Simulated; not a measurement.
# I3CsGe, r2SCAN: a self-consistent calculation at fixed positions

Program: an electronic-structure code (development build), plane waves with its own PAW datasets. The cell is disordered. It was generated, and needn't be a real material.

## Input

Lengths are in Å, energies in eV and positions fractional. Keys for the starting density, mixing and convergence are left out.

```yaml
crystal:
  lattice:
    - [5.745657, 0.691494, -0.272875]
    - [1.229439, 6.050943, 0.628426]
    - [0.136548, 0.894702, 6.63984]
  atoms:
    - { symbol: I, position: [0.759374, 0.895803, 0.597255] }
    - { symbol: I, position: [0.187471, 0.339134, 0.501448] }
    - { symbol: I, position: [0.296004, 0.769749, 0.670566] }
    - { symbol: Cs, position: [0.527893, 0.156818, 0.042344] }
    - { symbol: Ge, position: [0.6381, 0.535403, 0.379371] }
kpoints:
  mp_grid: { grid: [4, 3, 3], shift: [0.0, 0.0, 0.0] }
magnetization:
  spin_polarized: false
scf:
  occupations: { method: fermi_dirac }
  lower_state_search: "off"
hamiltonian:
  pseudopotentials: { kind: paw }
  xc: r2scan
basis:
  ecutwfc: 500
```

## Result

- Free energy: -32573.1161 eV per cell, -6514.6232 eV per atom (its zero depends on the PAW datasets)
- Energy extrapolated to zero smearing: -32573.0781 eV per cell
- Valence electrons: 74
- k-points at the start of the run: 19
- Spin: not polarised

Electrons near each atom are the smooth valence density's integral over a sphere (radii in Å: I 1.40, Cs 1.40, Ge 1.40). The spheres may overlap, only waves up to 11 Å⁻¹ are summed, and the values aren't ionic charges.

| Atom | Electrons |
|---|---|
| I 1 | 15.11 |
| I 2 | 15.10 |
| I 3 | 15.10 |
| Cs 4 | 6.68 |
| Ge 5 | 12.39 |

Long-wave Fourier components of the smooth valence density, as its integral over the cell times exp(-iG·r), in electrons:

| h k l | d, Å | Re | Im |
|---|---|---|---|
| 0 0 1 | 6.488 | -37.2 | 11.5 |
| 0 1 0 | 5.717 | -3.00 | 8.34 |
| 1 0 0 | 5.490 | -11.7 | -2.33 |
| 0 1 1 | 4.946 | -7.11 | 6.70 |
| 1 1 0 | 4.799 | -5.48 | 2.82 |
| 1 0 -1 | 4.389 | -13.2 | -1.65 |
| 1 1 1 | 4.127 | -0.05 | 6.18 |
| 1 0 1 | 4.017 | 6.37 | 5.17 |
| 0 1 -1 | 3.840 | 21.8 | -19.9 |
| 1 1 -1 | 3.636 | 13.5 | 0.12 |
| 1 -1 0 | 3.448 | 8.40 | 10.7 |
| 1 -1 -1 | 3.345 | -4.08 | -4.49 |
| 0 0 2 | 3.244 | 12.0 | -11.0 |
| 0 1 2 | 3.184 | 8.76 | -34.2 |

This state isn't known to be the ground state.
